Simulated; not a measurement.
# VCo, PBE with spin-orbit coupling: a self-consistent calculation at fixed positions

Program: an electronic-structure code (development build), plane waves with its own PAW datasets. The cell is a known structure type with other elements put in, at an estimated volume. It was generated, and needn't be a real material.

## Input

Lengths are in Å, energies in eV and positions fractional. Keys for the starting density, mixing and convergence are left out.

```yaml
crystal:
  lattice:
    - [2.857224, 0.0, 0.0]
    - [0.0, 2.857224, 0.0]
    - [0.0, 0.0, 2.857224]
  atoms:
    - { symbol: V, position: [0.5, 0.5, 0.5] }
    - { symbol: Co, position: [0.0, 0.0, 0.0] }
kpoints:
  mp_grid: { grid: [6, 6, 6], shift: [0.5, 0.5, 0.5] }
magnetization:
  noncollinear: true
  spin_orbit: true
scf:
  occupations: { method: gaussian, width: 0.0344 }
hamiltonian:
  pseudopotentials: { kind: paw_fr }
  xc: pbe
basis:
  ecutwfc: 420
```

## Result

- Free energy: -8038.8590 eV per cell, -4019.4295 eV per atom (its zero depends on the PAW datasets)
- Energy extrapolated to zero smearing: -8038.8554 eV per cell
- Valence electrons: 30
- k-points at the start of the run: 10
- Spin: spinor wavefunctions, with every site's spin moment under 0.01 μB

Electrons near each atom are the smooth valence density's integral over a sphere (radii in Å: V 1.40, Co 1.39). The spheres may overlap, only waves up to 11 Å⁻¹ are summed, and the values aren't ionic charges.

| Atom | Electrons |
|---|---|
| V 1 | 12.54 |
| Co 2 | 17.14 |

Long-wave Fourier components of the smooth valence density, as its integral over the cell times exp(-iG·r), in electrons:

| h k l | d, Å | Re | Im |
|---|---|---|---|
| 0 0 1 | 2.857 | 4.27 | 0.00 |
| 0 1 0 | 2.857 | 4.27 | 0.00 |
| 1 0 0 | 2.857 | 4.27 | 0.00 |
| 0 1 1 | 2.020 | 15.3 | 0.00 |
| 0 1 -1 | 2.020 | 15.3 | 0.00 |
| 1 0 1 | 2.020 | 15.3 | 0.00 |
| 1 0 -1 | 2.020 | 15.3 | 0.00 |
| 1 1 0 | 2.020 | 15.3 | 0.00 |
| 1 -1 0 | 2.020 | 15.3 | 0.00 |
| 1 1 1 | 1.650 | 3.49 | 0.00 |
| 1 1 -1 | 1.650 | 3.49 | 0.00 |
| 1 -1 1 | 1.650 | 3.49 | 0.00 |
| 1 -1 -1 | 1.650 | 3.49 | 0.00 |
| 0 0 2 | 1.429 | 10.0 | 0.00 |

A later search on this cell and these settings reached a state 100 meV per atom lower, so the state above isn't the ground state.
